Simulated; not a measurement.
# I6Cs2Pt, a composed functional: a self-consistent calculation at fixed positions

Program: an electronic-structure code (development build), plane waves with its own PAW datasets. The cell matches entry 1530777 of the Crystallography Open Database, at 0.987 times its volume per atom.

## Input

Lengths are in Å, energies in eV and positions fractional. Keys for the starting density, mixing and convergence are left out.

```yaml
crystal:
  lattice:
    - [0.0, 5.655868, 5.655868]
    - [5.655868, 0.0, 5.655868]
    - [5.655868, 5.655868, 0.0]
  atoms:
    - { symbol: I, position: [0.7647, 0.2353, 0.2353] }
    - { symbol: I, position: [0.2353, 0.7647, 0.2353] }
    - { symbol: I, position: [0.2353, 0.7647, 0.7647] }
    - { symbol: I, position: [0.7647, 0.2353, 0.7647] }
    - { symbol: I, position: [0.2353, 0.2353, 0.7647] }
    - { symbol: I, position: [0.7647, 0.7647, 0.2353] }
    - { symbol: Cs, position: [0.25, 0.25, 0.25] }
    - { symbol: Cs, position: [0.75, 0.75, 0.75] }
    - { symbol: Pt, position: [0.0, 0.0, 0.0] }
kpoints:
  mp_grid: { grid: [3, 3, 3], shift: [0.0, 0.0, 0.0] }
magnetization:
  spin_polarized: false
scf:
  occupations: { method: fermi_dirac, width: 0.1096 }
  lower_state_search: "off"
hamiltonian:
  pseudopotentials: { kind: paw }
  xc:
    exchange: { pbe: { weight: 1.0, kappa: 1.276, mu: 0.1933 } }
    correlation: { pbe: { weight: 1.0, beta: 0.0876 } }
basis:
  ecutwfc: 420
```

## Result

- Free energy: -68688.0996 eV per cell, -7632.0111 eV per atom (its zero depends on the PAW datasets)
- Energy extrapolated to zero smearing: -68688.0915 eV per cell
- Valence electrons: 138
- k-points at the start of the run: 4
- Spin: not polarised

Electrons near each atom are the smooth valence density's integral over a sphere (radii in Å: I 1.40, Cs 1.40, Pt 1.40). The spheres may overlap, only waves up to 11 Å⁻¹ are summed, and the values aren't ionic charges.

| Atom | Electrons |
|---|---|
| I 1 | 15.12 |
| I 2 | 15.12 |
| I 3 | 15.12 |
| I 4 | 15.12 |
| I 5 | 15.12 |
| I 6 | 15.12 |
| Cs 7 | 6.71 |
| Cs 8 | 6.71 |
| Pt 9 | 17.01 |

Long-wave Fourier components of the smooth valence density, as its integral over the cell times exp(-iG·r), in electrons:

| h k l | d, Å | Re | Im |
|---|---|---|---|
| 0 0 1 | 6.531 | 24.3 | 0.00 |
| 0 1 0 | 6.531 | 24.3 | 0.00 |
| 1 0 0 | 6.531 | 24.3 | 0.00 |
| 1 1 1 | 6.531 | 24.3 | 0.00 |
| 0 1 1 | 5.656 | 31.9 | 0.00 |
| 1 0 1 | 5.656 | 31.9 | 0.00 |
| 1 1 0 | 5.656 | 31.9 | 0.00 |
| 0 1 -1 | 3.999 | -1.63 | 0.00 |
| 1 0 -1 | 3.999 | -1.63 | 0.00 |
| 1 1 2 | 3.999 | -1.63 | 0.00 |
| 1 2 1 | 3.999 | -1.63 | 0.00 |
| 1 -1 0 | 3.999 | -1.63 | 0.00 |
| 2 1 1 | 3.999 | -1.63 | 0.00 |
| 0 1 2 | 3.411 | 10.0 | 0.00 |

This state isn't known to be the ground state.
